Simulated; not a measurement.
# Cu4Te6Hf2, r2SCAN: a self-consistent calculation at fixed positions

Program: an electronic-structure code (development build), plane waves with its own PAW datasets. The cell is a slab in vacuum. It was generated, and needn't be a real material.

## Input

Lengths are in Å, energies in eV and positions fractional. Keys for the starting density, mixing and convergence are left out.

```yaml
crystal:
  lattice:
    - [7.318645, 0.0, 0.0]
    - [1.10612, 10.089061, 0.0]
    - [0.0, 0.0, 14.170658]
  atoms:
    - { symbol: Cu, position: [0.225988, 0.872756, 0.11452] }
    - { symbol: Cu, position: [0.851408, 0.049368, 0.17963] }
    - { symbol: Te, position: [0.397809, 0.76637, 0.262959] }
    - { symbol: Te, position: [0.612969, 0.176215, 0.021091] }
    - { symbol: Te, position: [0.770839, 0.438781, 0.214532] }
    - { symbol: Te, position: [0.208013, 0.492685, 0.089832] }
    - { symbol: Cu, position: [0.416219, 0.471415, 0.21258] }
    - { symbol: Cu, position: [0.54176, 0.389665, 0.072502] }
    - { symbol: Te, position: [0.757184, 0.802171, 0.108792] }
    - { symbol: Te, position: [0.174927, 0.117843, 0.163726] }
    - { symbol: Hf, position: [0.094236, 0.645006, 0.241738] }
    - { symbol: Hf, position: [0.911728, 0.289251, 0.038496] }
kpoints:
  mp_grid: { grid: [3, 2, 1], shift: [0.5, 0.0, 0.0] }
magnetization:
  spin_polarized: false
scf:
  occupations: { method: fermi_dirac }
  lower_state_search: "off"
hamiltonian:
  pseudopotentials: { kind: paw }
  xc: r2scan
basis:
  ecutwfc: 500
```

## Result

- Free energy: -99955.4887 eV per cell, -8329.6241 eV per atom (its zero depends on the PAW datasets)
- Energy extrapolated to zero smearing: -99955.4284 eV per cell
- Valence electrons: 224
- k-points at the start of the run: 4
- Spin: not polarised

Electrons near each atom are the smooth valence density's integral over a sphere (radii in Å: Cu 1.40, Te 1.40, Hf 1.40). The spheres may overlap, only waves up to 11 Å⁻¹ are summed, and the values aren't ionic charges.

| Atom | Electrons |
|---|---|
| Cu 1 | 18.20 |
| Cu 2 | 18.17 |
| Te 3 | 14.15 |
| Te 4 | 14.28 |
| Te 5 | 14.12 |
| Te 6 | 14.31 |
| Cu 7 | 18.69 |
| Cu 8 | 18.80 |
| Te 9 | 13.95 |
| Te 10 | 14.14 |
| Hf 11 | 23.77 |
| Hf 12 | 23.76 |

Long-wave Fourier components of the smooth valence density, as the integral over the cell of the density times exp(-iG·r), in electrons:

| h k l | d, Å | Re | Im |
|---|---|---|---|
| 0 0 1 | 14.171 | 120 | -151 |
| 0 1 0 | 10.089 | -27.7 | -12.6 |
| 0 1 1 | 8.219 | 10.0 | -13.5 |
| 0 1 -1 | 8.219 | -22.1 | -58.0 |
| 1 0 0 | 7.275 | 10.5 | -5.64 |
| 0 0 2 | 7.085 | -27.7 | -115 |
| 1 0 1 | 6.472 | -12.7 | 2.21 |
| 1 0 -1 | 6.472 | 23.5 | 22.1 |
| 1 1 0 | 6.232 | 57.1 | 13.0 |
| 0 1 2 | 5.798 | -0.60 | -49.3 |
| 0 1 -2 | 5.798 | 27.4 | -51.1 |
| 1 1 1 | 5.705 | 39.0 | -34.1 |
| 1 1 -1 | 5.705 | 19.0 | 45.3 |
| 1 -1 0 | 5.618 | -21.4 | 8.03 |

This state isn't known to be the ground state.
